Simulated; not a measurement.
# Co4Ti2, PBE: a self-consistent calculation at fixed positions

Program: an electronic-structure code (development build), plane waves with its own PAW datasets. The cell is strained, with displaced atoms. It was generated, and needn't be a real material.

## Input

Lengths are in Å, energies in eV and positions fractional. Keys for the starting density, mixing and convergence are left out.

```yaml
crystal:
  lattice:
    - [-0.023458, 3.300109, 3.306515]
    - [3.248237, 0.00917, 3.273887]
    - [3.280261, 3.299503, -0.022853]
  atoms:
    - { symbol: Co, position: [0.616963, 0.600307, 0.63967], spin: 3, spin_axis: [0.53198, 0.80447, 0.26426] }
    - { symbol: Co, position: [0.12326, 0.606934, 0.629501], spin: 3, spin_axis: [-0.81372, -0.40937, 0.41264] }
    - { symbol: Co, position: [0.61185, 0.650711, 0.092818], spin: 3, spin_axis: [0.53198, 0.80447, 0.26426] }
    - { symbol: Co, position: [0.640505, 0.153894, 0.586734], spin: 3, spin_axis: [-0.81372, -0.40937, 0.41264] }
    - { symbol: Ti, position: [0.025549, 0.981441, 0.000823], spin: 1, spin_axis: [0.53198, 0.80447, 0.26426] }
    - { symbol: Ti, position: [0.234043, 0.262673, 0.245839], spin: 1, spin_axis: [-0.81372, -0.40937, 0.41264] }
kpoints:
  mp_grid: { grid: [5, 5, 5], shift: [0.0, 0.5, 0.5] }
magnetization:
  noncollinear: true
  spin_orbit: false
scf:
  occupations: { method: fermi_dirac }
hamiltonian:
  pseudopotentials: { kind: paw }
  xc: pbe
basis:
  ecutwfc: 420
```

## Result

- Free energy: -25505.5231 eV per cell, -4250.9205 eV per atom (its zero depends on the PAW datasets)
- Energy extrapolated to zero smearing: -25505.3859 eV per cell
- Valence electrons: 92
- k-points at the start of the run: 63
- Spin: spinor wavefunctions, with every site's spin moment under 0.01 μB

Electrons near each atom are the smooth valence density's integral over a sphere (radii in Å: Co 1.39, Ti 1.40). The spheres may overlap, only waves up to 11 Å⁻¹ are summed, and the values aren't ionic charges.

| Atom | Electrons |
|---|---|
| Co 1 | 17.42 |
| Co 2 | 17.31 |
| Co 3 | 17.33 |
| Co 4 | 17.40 |
| Ti 5 | 11.08 |
| Ti 6 | 11.09 |

Long-wave Fourier components of the smooth valence density, as its integral over the cell times exp(-iG·r), in electrons:

| h k l | d, Å | Re | Im |
|---|---|---|---|
| 1 0 0 | 3.822 | -10.6 | 9.50 |
| 0 0 1 | 3.821 | -10.0 | 11.8 |
| 1 1 1 | 3.785 | -10.9 | -12.2 |
| 0 1 0 | 3.772 | -14.6 | 9.22 |
| 1 1 0 | 3.301 | 3.67 | -0.81 |
| 1 0 1 | 3.295 | -2.21 | -2.69 |
| 0 1 1 | 3.276 | 0.60 | 1.33 |
| 1 0 -1 | 2.345 | 10.8 | -1.66 |
| 2 1 1 | 2.336 | 11.1 | -2.54 |
| 0 1 -1 | 2.329 | 12.6 | 12.6 |
| 1 1 2 | 2.326 | 11.7 | -0.69 |
| 1 -1 0 | 2.320 | 10.8 | 1.15 |
| 1 2 1 | 2.306 | 11.7 | 1.51 |
| 2 1 0 | 1.999 | 12.7 | 22.6 |

This state isn't known to be the ground state.
